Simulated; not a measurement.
# Nb2Pd4In2, a composed functional: a self-consistent calculation at fixed positions

Program: an electronic-structure code (development build), plane waves with its own PAW datasets. The cell is disordered. It was generated, and needn't be a real material.

## Input

Lengths are in Å, energies in eV and positions fractional. Keys for the starting density, mixing and convergence are left out.

```yaml
crystal:
  lattice:
    - [5.444358, -0.645632, 0.01204]
    - [-1.007532, 5.40382, -0.128537]
    - [-0.20535, -0.871451, 4.903904]
  atoms:
    - { symbol: Nb, position: [0.594252, 0.03457, 0.585139] }
    - { symbol: Nb, position: [0.884565, 0.653265, 0.940485] }
    - { symbol: Pd, position: [0.446243, 0.302373, 0.029931] }
    - { symbol: Pd, position: [0.094737, 0.613792, 0.454534] }
    - { symbol: Pd, position: [0.489611, 0.477271, 0.546195] }
    - { symbol: Pd, position: [0.976686, 0.167324, 0.1364] }
    - { symbol: In, position: [0.104611, 0.093013, 0.625362] }
    - { symbol: In, position: [0.465631, 0.836488, 0.041659] }
kpoints:
  mp_grid: { grid: [4, 4, 4], shift: [0.0, 0.0, 0.5] }
magnetization:
  spin_polarized: false
scf:
  occupations: { method: fermi_dirac, width: 0.1138 }
  lower_state_search: "off"
hamiltonian:
  pseudopotentials: { kind: paw }
  xc: { exchange: { rpbe: 0.57, b88: 0.43 }, correlation: pbe }
basis:
  ecutwfc: 420
```

## Result

- Free energy: -48285.1295 eV per cell, -6035.6412 eV per atom (its zero depends on the PAW datasets)
- Energy extrapolated to zero smearing: -48284.9829 eV per cell
- Valence electrons: 124
- k-points at the start of the run: 32
- Spin: not polarised

Electrons near each atom are the smooth valence density's integral over a sphere (radii in Å: Nb 1.40, Pd 1.40, In 1.40). The spheres may overlap, only waves up to 11 Å⁻¹ are summed, and the values aren't ionic charges.

| Atom | Electrons |
|---|---|
| Nb 1 | 11.34 |
| Nb 2 | 11.20 |
| Pd 3 | 17.58 |
| Pd 4 | 17.42 |
| Pd 5 | 17.52 |
| Pd 6 | 17.48 |
| In 7 | 11.90 |
| In 8 | 11.79 |

Long-wave Fourier components of the smooth valence density, as its integral over the cell times exp(-iG·r), in electrons:

| h k l | d, Å | Re | Im |
|---|---|---|---|
| 1 0 0 | 5.218 | -4.74 | -8.75 |
| 0 1 0 | 5.141 | -5.76 | -10.7 |
| 0 0 1 | 4.882 | -0.91 | -0.86 |
| 1 -1 0 | 4.398 | 9.83 | -0.19 |
| 0 1 -1 | 3.962 | 15.0 | -9.54 |
| 1 0 -1 | 3.714 | -1.12 | 16.8 |
| 1 -1 1 | 3.455 | 16.8 | 3.57 |
| 1 0 1 | 3.432 | -5.36 | -0.62 |
| 0 1 1 | 3.229 | 6.07 | -6.83 |
| 1 1 0 | 3.204 | 4.34 | 8.75 |
| 1 -1 -1 | 3.107 | -3.79 | -8.40 |
| 1 1 -1 | 2.922 | -7.25 | -8.30 |
| 2 -1 0 | 2.682 | -8.04 | 3.97 |
| 1 -2 0 | 2.650 | -7.22 | 40.3 |

This state isn't known to be the ground state.
